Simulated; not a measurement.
# La2Cu2S8Ho4, a composed functional: a self-consistent calculation at fixed positions

Program: an electronic-structure code (development build), plane waves with its own PAW datasets. The cell is a known structure type with other elements put in, at an estimated volume. It was generated, and needn't be a real material.

## Input

Lengths are in Å, energies in eV and positions fractional. Keys for the starting density, mixing and convergence are left out.

```yaml
crystal:
  lattice:
    - [3.876396, 0.0, 0.0]
    - [1.938198, -6.562547, 0.0]
    - [0.0, 0.0, -13.43587]
  atoms:
    - { symbol: La, position: [0.10995, 0.7801, 0.75] }
    - { symbol: La, position: [0.89005, 0.2199, 0.25] }
    - { symbol: Cu, position: [0.8373, 0.3254, 0.75] }
    - { symbol: Cu, position: [0.1627, 0.6746, 0.25] }
    - { symbol: S, position: [0.26409, 0.47182, 0.38983] }
    - { symbol: S, position: [0.73591, 0.52818, 0.88983] }
    - { symbol: S, position: [0.73591, 0.52818, 0.61017] }
    - { symbol: S, position: [0.26409, 0.47182, 0.11017] }
    - { symbol: Ho, position: [0.3659, 0.2682, 0.93681] }
    - { symbol: Ho, position: [0.6341, 0.7318, 0.43681] }
    - { symbol: Ho, position: [0.6341, 0.7318, 0.06319] }
    - { symbol: Ho, position: [0.3659, 0.2682, 0.56319] }
    - { symbol: S, position: [0.43255, 0.1349, 0.75] }
    - { symbol: S, position: [0.56745, 0.8651, 0.25] }
    - { symbol: S, position: [0.0, 0.0, 0.0] }
    - { symbol: S, position: [0.0, 0.0, 0.5] }
kpoints:
  mp_grid: { grid: [5, 3, 2], shift: [0.0, 0.0, 0.0] }
magnetization:
  spin_polarized: false
scf:
  occupations: { method: gaussian, width: 0.0143 }
hamiltonian:
  pseudopotentials: { kind: paw }
  xc: { exchange: r2scan, correlation: pbe }
basis:
  ecutwfc: 500
```

## Result

- Free energy: -78372.8602 eV per cell, -4898.3038 eV per atom (its zero depends on the PAW datasets)
- Energy extrapolated to zero smearing: -78372.8531 eV per cell
- Valence electrons: 192
- k-points at the start of the run: 16 (the crystal's symmetry wasn't imposed)
- Spin: not polarised

Electrons near each atom are the smooth valence density's integral over a sphere (radii in Å: La 1.40, Cu 1.40, S 1.32, Ho 1.40). The spheres may overlap, only waves up to 11 Å⁻¹ are summed, and the values aren't ionic charges.

| Atom | Electrons |
|---|---|
| La 1 | 8.09 |
| La 2 | 8.09 |
| Cu 3 | 18.88 |
| Cu 4 | 18.88 |
| S 5 | 5.57 |
| S 6 | 5.57 |
| S 7 | 5.57 |
| S 8 | 5.57 |
| Ho 9 | 19.04 |
| Ho 10 | 19.04 |
| Ho 11 | 19.04 |
| Ho 12 | 19.04 |
| S 13 | 5.61 |
| S 14 | 5.61 |
| S 15 | 5.45 |
| S 16 | 5.45 |

Long-wave Fourier components of the smooth valence density, as its integral over the cell times exp(-iG·r), in electrons:

| h k l | d, Å | Re | Im |
|---|---|---|---|
| 0 0 2 | 6.718 | 3.80 | 0.00 |
| 0 1 0 | 6.562 | -24.8 | 0.00 |
| 0 1 1 | 5.897 | 48.7 | 0.00 |
| 0 1 -1 | 5.897 | -48.7 | 0.00 |
| 0 1 2 | 4.694 | 7.20 | 0.00 |
| 0 1 -2 | 4.694 | 7.20 | 0.00 |
| 1 0 0 | 3.718 | -16.9 | 0.00 |
| 1 1 0 | 3.718 | -16.9 | 0.00 |
| 0 1 3 | 3.699 | 31.7 | 0.00 |
| 0 1 -3 | 3.699 | -31.7 | 0.00 |
| 1 0 1 | 3.583 | -8.74 | 0.00 |
| 1 0 -1 | 3.583 | 8.73 | 0.00 |
| 1 1 1 | 3.583 | 8.74 | 0.00 |
| 1 1 -1 | 3.583 | -8.73 | 0.00 |

This state isn't known to be the ground state.
